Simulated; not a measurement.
# Fe2Cl2O2, a composed functional: a self-consistent calculation at fixed positions

Program: an electronic-structure code (development build), plane waves with its own PAW datasets. The cell is strained, with displaced atoms. It was generated, and needn't be a real material.

## Input

Lengths are in Å, energies in eV and positions fractional. Keys for the starting density, mixing and convergence are left out.

```yaml
crystal:
  lattice:
    - [3.851385, -0.016392, -0.119901]
    - [-0.03344, 7.696478, -0.237163]
    - [-0.105512, -0.102306, 3.383539]
  atoms:
    - { symbol: Fe, position: [0.974278, 0.112986, 0.508329], spin: 4.0 }
    - { symbol: Fe, position: [0.51795, 0.880954, 0.996341], spin: 4.0 }
    - { symbol: Cl, position: [0.039098, 0.295431, 0.06319], spin: 0.0 }
    - { symbol: Cl, position: [0.506361, 0.700414, 0.470475], spin: 0.0 }
    - { symbol: O, position: [0.018868, 0.893146, 0.972331], spin: 0.0 }
    - { symbol: O, position: [0.516219, 0.096127, 0.485715], spin: 0.0 }
kpoints:
  mp_grid: { grid: [5, 3, 5], shift: [0, 0, 0] }
magnetization:
  spin_polarized: true
scf:
  occupations: { method: fermi_dirac }
hamiltonian:
  pseudopotentials: { kind: paw }
  xc:
    exchange: pbe
    correlation: pbe
    exx: { coeff: 0.31, omega: 0.292 }
basis:
  ecutwfc: 420
```

## Result

- Free energy: -12254.4394 eV per cell, -2042.4066 eV per atom (its zero depends on the PAW datasets)
- Energy extrapolated to zero smearing: -12254.4394 eV per cell
- Valence electrons: 58
- k-points at the start of the run: 38
- Spin: collinear
- Total spin moment of the cell: about 10.0 μB

Electrons near each atom are the smooth valence density's integral over a sphere (radii in Å: Fe 1.40, Cl 1.28, O 0.95). The spheres may overlap, only waves up to 11 Å⁻¹ are summed, and the values aren't ionic charges. The spin moments are the program's own, from other spheres that don't overlap.

| Atom | Electrons | Spin moment, μB |
|---|---|---|
| Fe 1 | 15.87 | 3.74 |
| Fe 2 | 15.72 | 3.93 |
| Cl 3 | 6.40 | 0.19 |
| Cl 4 | 6.41 | 0.20 |
| O 5 | 5.71 | 0.44 |
| O 6 | 5.75 | 0.43 |

Long-wave Fourier components of the smooth valence density, as its integral over the cell times exp(-iG·r), in electrons:

| h k l | d, Å | Re | Im |
|---|---|---|---|
| 0 1 0 | 7.685 | 27.7 | 0.69 |
| 1 0 0 | 3.846 | -0.19 | 2.44 |
| 0 2 0 | 3.843 | -1.96 | 0.10 |
| 1 -1 0 | 3.455 | 0.31 | 20.4 |
| 1 1 0 | 3.423 | 0.07 | -15.0 |
| 0 0 1 | 3.374 | -0.30 | -1.08 |
| 0 1 -1 | 3.162 | 0.92 | 12.2 |
| 0 1 1 | 3.022 | -1.58 | 15.1 |
| 1 -2 0 | 2.734 | -1.62 | 10.4 |
| 1 2 0 | 2.703 | 2.07 | -8.58 |
| 1 0 -1 | 2.619 | -6.66 | -2.97 |
| 0 2 -1 | 2.616 | -0.78 | 29.6 |
| 0 3 0 | 2.562 | -10.3 | -0.79 |
| 1 1 -1 | 2.510 | -11.0 | -2.35 |

This state isn't known to be the ground state.
